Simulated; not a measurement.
# Ba3Cu2, PBE: a self-consistent calculation at fixed positions

Program: an electronic-structure code (development build), plane waves with its own PAW datasets. The cell is a known structure type with other elements put in, then strained and with its atoms displaced. It was generated, and needn't be a real material.

## Input

Lengths are in Å, energies in eV and positions fractional. Keys for the starting density, mixing and convergence are left out.

```yaml
crystal:
  lattice:
    - [-0.091168, 4.504461, -0.018717]
    - [4.598921, -0.091168, 0.007311]
    - [2.24205, 2.236924, -7.19676]
  atoms:
    - { symbol: Ba, position: [0.029361, 0.995971, 0.992282] }
    - { symbol: Ba, position: [0.38682, 0.327144, 0.270958] }
    - { symbol: Ba, position: [0.603101, 0.629761, 0.724826] }
    - { symbol: Cu, position: [0.80723, 0.258054, 0.495132] }
    - { symbol: Cu, position: [0.228932, 0.730535, 0.480966] }
kpoints:
  mp_grid: { grid: [4, 4, 3], shift: [0.5, 0.0, 0.0] }
magnetization:
  spin_polarized: false
scf:
  occupations: { method: fermi_dirac }
  lower_state_search: "off"
hamiltonian:
  pseudopotentials: { kind: paw }
  xc: pbe
basis:
  ecutwfc: 420
```

## Result

- Free energy: -31096.1992 eV per cell, -6219.2398 eV per atom (its zero depends on the PAW datasets)
- Energy extrapolated to zero smearing: -31096.1336 eV per cell
- Valence electrons: 68
- k-points at the start of the run: 24
- Spin: not polarised

Electrons near each atom are the smooth valence density's integral over a sphere (radii in Å: Ba 1.40, Cu 1.40). The spheres may overlap, only waves up to 11 Å⁻¹ are summed, and the values aren't ionic charges.

| Atom | Electrons |
|---|---|
| Ba 1 | 7.41 |
| Ba 2 | 7.57 |
| Ba 3 | 7.50 |
| Cu 4 | 18.46 |
| Cu 5 | 18.46 |

Long-wave Fourier components of the smooth valence density, as its integral over the cell times exp(-iG·r), in electrons:

| h k l | d, Å | Re | Im |
|---|---|---|---|
| 0 0 1 | 7.191 | -30.4 | -2.36 |
| 0 1 0 | 4.382 | -3.82 | -0.86 |
| 0 1 1 | 4.374 | 1.78 | -0.32 |
| 1 0 1 | 4.306 | -9.70 | -0.64 |
| 1 0 0 | 4.286 | 4.74 | -2.19 |
| 0 0 2 | 3.595 | 26.7 | 4.89 |
| 0 1 -1 | 3.323 | 12.3 | 0.71 |
| 0 1 2 | 3.313 | 4.99 | 0.52 |
| 1 0 2 | 3.295 | 21.2 | 0.44 |
| 1 -1 0 | 3.282 | -18.2 | 2.86 |
| 1 0 -1 | 3.268 | 3.62 | 0.32 |
| 1 1 1 | 3.154 | -16.8 | 1.02 |
| 1 -1 1 | 2.995 | 28.9 | -2.40 |
| 1 -1 -1 | 2.977 | 32.1 | -7.36 |

This state isn't known to be the ground state.
